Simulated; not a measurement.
# Ni2Sb4, PBE with spin-orbit coupling: a self-consistent calculation at fixed positions

Program: an electronic-structure code (development build), plane waves with its own PAW datasets. The cell is a known structure type with other elements put in, at an estimated volume. It was generated, and needn't be a real material.

## Input

Lengths are in Å, energies in eV and positions fractional. Keys for the starting density, mixing and convergence are left out.

```yaml
crystal:
  lattice:
    - [5.833141, 0.0, 0.0]
    - [0.0, 6.541676, 0.0]
    - [0.0, 0.0, 3.115831]
  atoms:
    - { symbol: Ni, position: [0.0, 0.0, 0.0] }
    - { symbol: Ni, position: [0.5, 0.5, 0.5] }
    - { symbol: Sb, position: [0.1812, 0.359, 0.0] }
    - { symbol: Sb, position: [0.8188, 0.641, 0.0] }
    - { symbol: Sb, position: [0.6812, 0.141, 0.5] }
    - { symbol: Sb, position: [0.3188, 0.859, 0.5] }
kpoints:
  mp_grid: { grid: [3, 3, 6], shift: [0.5, 0.0, 0.5] }
magnetization:
  noncollinear: true
  spin_orbit: true
scf:
  occupations: { method: fermi_dirac }
hamiltonian:
  pseudopotentials: { kind: paw_fr }
  xc: pbe
basis:
  ecutwfc: 420
```

## Result

- Free energy: -37628.1217 eV per cell, -6271.3536 eV per atom (its zero depends on the PAW datasets)
- Energy extrapolated to zero smearing: -37628.0702 eV per cell
- Valence electrons: 96
- k-points at the start of the run: 12
- Spin: spinor wavefunctions, with every site's spin moment under 0.01 μB

Electrons near each atom are the smooth valence density's integral over a sphere (radii in Å: Ni 1.38, Sb 1.40). The spheres may overlap, only waves up to 11 Å⁻¹ are summed, and the values aren't ionic charges.

| Atom | Electrons |
|---|---|
| Ni 1 | 17.85 |
| Ni 2 | 17.85 |
| Sb 3 | 13.22 |
| Sb 4 | 13.22 |
| Sb 5 | 13.22 |
| Sb 6 | 13.22 |

Long-wave Fourier components of the smooth valence density, as its integral over the cell times exp(-iG·r), in electrons:

| h k l | d, Å | Re | Im |
|---|---|---|---|
| 1 1 0 | 4.354 | 19.3 | 0.00 |
| 1 -1 0 | 4.354 | 19.3 | 0.00 |
| 0 2 0 | 3.271 | 20.8 | 0.00 |
| 2 0 0 | 2.917 | 4.46 | 0.00 |
| 1 2 0 | 2.853 | 30.1 | 0.00 |
| 1 -2 0 | 2.853 | -30.1 | 0.00 |
| 0 1 1 | 2.813 | 5.14 | 0.00 |
| 0 1 -1 | 2.813 | 5.14 | 0.00 |
| 1 0 1 | 2.748 | 39.9 | 0.00 |
| 1 0 -1 | 2.748 | 39.9 | 0.00 |
| 2 1 0 | 2.664 | -18.8 | 0.00 |
| 2 -1 0 | 2.664 | 18.8 | 0.00 |
| 1 1 1 | 2.534 | -21.4 | 0.00 |
| 1 1 -1 | 2.534 | -21.4 | 0.00 |

This state isn't known to be the ground state.
